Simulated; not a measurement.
# Ni2Pt2, a composed functional: a self-consistent calculation at fixed positions

Program: an electronic-structure code (development build), plane waves with its own PAW datasets. The cell is a known structure type with other elements put in, at an estimated volume. It was generated, and needn't be a real material.

## Input

Lengths are in Å, energies in eV and positions fractional. Keys for the starting density, mixing and convergence are left out.

```yaml
crystal:
  lattice:
    - [3.45452427, 0.0, 0.0]
    - [-1.72726263, 2.99170803, 0.0]
    - [0.0, 0.0, 4.64686596]
  atoms:
    - { symbol: Ni, position: [0.33333, 0.66667, 0.25], spin: 2.0 }
    - { symbol: Ni, position: [0.66666, 0.33333, 0.75], spin: -2.0 }
    - { symbol: Pt, position: [0.0, 0.0, 0.0] }
    - { symbol: Pt, position: [0.0, 0.0, 0.5] }
kpoints:
  mp_grid: { grid: [6, 6, 4], shift: [0, 0, 0] }
magnetization:
  spin_polarized: true
scf:
  occupations: { method: fermi_dirac }
hamiltonian:
  pseudopotentials: { kind: paw }
  xc:
    exchange: pbe
    correlation: pbe
    exx: { coeff: 0.242, omega: 0.235 }
basis:
  ecutwfc: 420
```

## Result

- Free energy: -36720.6760 eV per cell, -9180.1690 eV per atom (its zero depends on the PAW datasets)
- Energy extrapolated to zero smearing: -36720.6440 eV per cell
- Valence electrons: 72
- k-points at the start of the run: 21
- Spin: collinear
- Total spin moment of the cell: about 0.0 μB

Electrons near each atom are the smooth valence density's integral over a sphere (radii in Å: Ni 1.38, Pt 1.40). The spheres may overlap, only waves up to 11 Å⁻¹ are summed, and the values aren't ionic charges. The spin moments are the program's own, from other spheres that don't overlap.

| Atom | Electrons | Spin moment, μB |
|---|---|---|
| Ni 1 | 18.69 | 0.95 |
| Ni 2 | 18.69 | -0.95 |
| Pt 3 | 18.00 | 0.00 |
| Pt 4 | 18.00 | 0.00 |

Long-wave Fourier components of the smooth valence density, as its integral over the cell times exp(-iG·r), in electrons:

| h k l | d, Å | Re | Im |
|---|---|---|---|
| 0 1 0 | 2.992 | 8.07 | 0.00 |
| 1 0 0 | 2.992 | 8.07 | 0.00 |
| 1 -1 0 | 2.992 | 8.07 | 0.00 |
| 0 1 1 | 2.515 | 21.4 | 0.00 |
| 0 1 -1 | 2.515 | -21.4 | 0.00 |
| 1 0 1 | 2.515 | -21.4 | 0.00 |
| 1 0 -1 | 2.515 | 21.4 | 0.00 |
| 1 -1 1 | 2.515 | 21.4 | 0.00 |
| 1 -1 -1 | 2.515 | -21.4 | 0.00 |
| 0 0 2 | 2.323 | -7.28 | 0.00 |
| 0 1 2 | 1.835 | 20.6 | 0.00 |
| 0 1 -2 | 1.835 | 20.6 | 0.00 |
| 1 0 2 | 1.835 | 20.6 | 0.00 |
| 1 0 -2 | 1.835 | 20.6 | 0.00 |

This state isn't known to be the ground state.
